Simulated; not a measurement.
# Na3Ag3As2C, PBE: a self-consistent calculation at fixed positions

Program: an electronic-structure code (development build), plane waves with its own PAW datasets. The cell is a crystal's, with a point defect. It was generated, and needn't be a real material.

## Input

Lengths are in Å, energies in eV and positions fractional. Keys for the starting density, mixing and convergence are left out.

```yaml
crystal:
  lattice:
    - [2.850236, 4.919704, 0.057646]
    - [-2.768872, 4.872728, -0.003167]
    - [-2.723742, 1.645951, 6.792021]
  atoms:
    - { symbol: Na, position: [0.502524, 0.010512, 0.489547] }
    - { symbol: Ag, position: [0.503926, 0.502834, 0.001445] }
    - { symbol: Ag, position: [0.009078, 0.498143, 0.001579] }
    - { symbol: Ag, position: [0.506306, 0.977925, 0.00227] }
    - { symbol: Na, position: [0.103484, 0.795893, 0.283895] }
    - { symbol: Na, position: [0.901871, 0.187688, 0.739215] }
    - { symbol: As, position: [0.748049, 0.489849, 0.268369] }
    - { symbol: As, position: [0.234425, 0.517492, 0.738062] }
    - { symbol: C, position: [0.877118, 0.571424, 0.456259] }
kpoints:
  mp_grid: { grid: [4, 4, 3], shift: [0.5, 0.0, 0.0] }
magnetization:
  spin_polarized: false
scf:
  occupations: { method: gaussian, width: 0.0416 }
  lower_state_search: "off"
hamiltonian:
  pseudopotentials: { kind: paw }
  xc: pbe
total_charge: -1
basis:
  ecutwfc: 420
```

## Result

- Free energy: -37182.0979 eV per cell, -4131.3442 eV per atom (its zero depends on the PAW datasets)
- Energy extrapolated to zero smearing: -37182.0967 eV per cell
- Valence electrons: 119
- k-points at the start of the run: 24
- Spin: not polarised

Electrons near each atom are the smooth valence density's integral over a sphere (radii in Å: Na 1.40, Ag 1.40, As 1.40, C 1.06). The spheres may overlap, only waves up to 11 Å⁻¹ are summed, and the values aren't ionic charges.

| Atom | Electrons |
|---|---|
| Na 1 | 8.27 |
| Ag 2 | 18.33 |
| Ag 3 | 18.37 |
| Ag 4 | 18.33 |
| Na 5 | 8.40 |
| Na 6 | 8.37 |
| As 7 | 14.65 |
| As 8 | 14.26 |
| C 9 | 3.59 |

Long-wave Fourier components of the smooth valence density, as its integral over the cell times exp(-iG·r), in electrons:

| h k l | d, Å | Re | Im |
|---|---|---|---|
| 0 0 1 | 6.812 | 35.5 | -1.82 |
| 1 0 0 | 4.798 | -7.75 | 2.43 |
| 1 1 0 | 4.749 | -12.9 | -1.42 |
| 0 1 1 | 4.694 | -6.50 | 1.36 |
| 1 1 1 | 4.434 | -22.9 | -0.15 |
| 0 1 0 | 4.395 | -30.5 | 4.04 |
| 1 0 -1 | 4.383 | -28.1 | -3.73 |
| 1 0 1 | 3.582 | 3.73 | -0.23 |
| 1 1 -1 | 3.516 | 8.25 | -2.35 |
| 0 1 2 | 3.490 | 3.91 | 1.86 |
| 0 0 2 | 3.406 | 15.7 | 4.19 |
| 1 1 2 | 3.154 | -31.4 | -1.80 |
| 0 1 -1 | 3.142 | -27.2 | -0.58 |
| 1 0 -2 | 3.104 | -26.6 | -0.05 |

This state isn't known to be the ground state.
